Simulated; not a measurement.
# CrKS2O8, BLYP: a self-consistent calculation at fixed positions

Program: an electronic-structure code (development build), plane waves with its own PAW datasets. The cell is a known structure type with other elements put in, at an estimated volume. It was generated, and needn't be a real material.

## Input

Lengths are in Å, energies in eV and positions fractional. Keys for the starting density, mixing and convergence are left out.

```yaml
crystal:
  lattice:
    - [4.09382936, 2.58777059, 0.0]
    - [4.09382936, -2.58777059, 0.0]
    - [0.67577271, 0.0, -7.8825406]
  atoms:
    - { symbol: Cr, position: [0.0, 0.0, 0.0] }
    - { symbol: K, position: [0.0, 0.0, 0.5] }
    - { symbol: S, position: [0.3701, 0.3701, 0.798] }
    - { symbol: S, position: [0.6299, 0.6299, 0.202] }
    - { symbol: O, position: [0.2371, 0.2371, 0.9374] }
    - { symbol: O, position: [0.7629, 0.7629, 0.0626] }
    - { symbol: O, position: [0.3128, 0.3128, 0.6298] }
    - { symbol: O, position: [0.6872, 0.6872, 0.3702] }
    - { symbol: O, position: [0.7066, 0.2416, 0.8193] }
    - { symbol: O, position: [0.7584, 0.2934, 0.1807] }
    - { symbol: O, position: [0.2934, 0.7584, 0.1807] }
    - { symbol: O, position: [0.2416, 0.7066, 0.8193] }
kpoints:
  mp_grid: { grid: [4, 4, 3], shift: [0.0, 0.0, 0.0] }
magnetization:
  spin_polarized: false
scf:
  occupations: { method: cold, width: 0.1507 }
  lower_state_search: "off"
hamiltonian:
  pseudopotentials: { kind: paw }
  xc: blyp
basis:
  ecutwfc: 420
```

## Result

- Free energy: -11293.5738 eV per cell, -941.1311 eV per atom (its zero depends on the PAW datasets)
- Energy extrapolated to zero smearing: -11293.5553 eV per cell
- Valence electrons: 83
- k-points at the start of the run: 17
- Spin: not polarised

Electrons near each atom are the smooth valence density's integral over a sphere (radii in Å: Cr 1.40, K 1.40, S 1.32, O 0.95). The spheres may overlap, only waves up to 11 Å⁻¹ are summed, and the values aren't ionic charges.

| Atom | Electrons |
|---|---|
| Cr 1 | 13.80 |
| K 2 | 7.81 |
| S 3 | 10.12 |
| S 4 | 10.12 |
| O 5 | 5.98 |
| O 6 | 5.98 |
| O 7 | 5.95 |
| O 8 | 5.95 |
| O 9 | 5.95 |
| O 10 | 5.95 |
| O 11 | 5.95 |
| O 12 | 5.95 |

Long-wave Fourier components of the smooth valence density, as its integral over the cell times exp(-iG·r), in electrons:

| h k l | d, Å | Re | Im |
|---|---|---|---|
| 0 0 1 | 7.883 | 20.4 | 0.00 |
| 0 1 0 | 4.370 | 7.22 | 0.00 |
| 1 0 0 | 4.370 | 7.22 | 0.00 |
| 1 1 0 | 4.079 | 18.7 | 0.00 |
| 0 0 2 | 3.941 | 4.92 | 0.00 |
| 0 1 1 | 3.898 | 21.2 | 0.00 |
| 1 0 1 | 3.898 | 21.2 | 0.00 |
| 1 1 1 | 3.756 | -8.17 | 0.00 |
| 0 1 -1 | 3.750 | -9.51 | 0.00 |
| 1 0 -1 | 3.750 | -9.51 | 0.00 |
| 1 1 -1 | 3.502 | 23.2 | 0.00 |
| 0 1 2 | 2.996 | 18.7 | 0.00 |
| 1 0 2 | 2.996 | 18.7 | 0.00 |
| 1 1 2 | 2.964 | -1.75 | 0.00 |

This state isn't known to be the ground state.
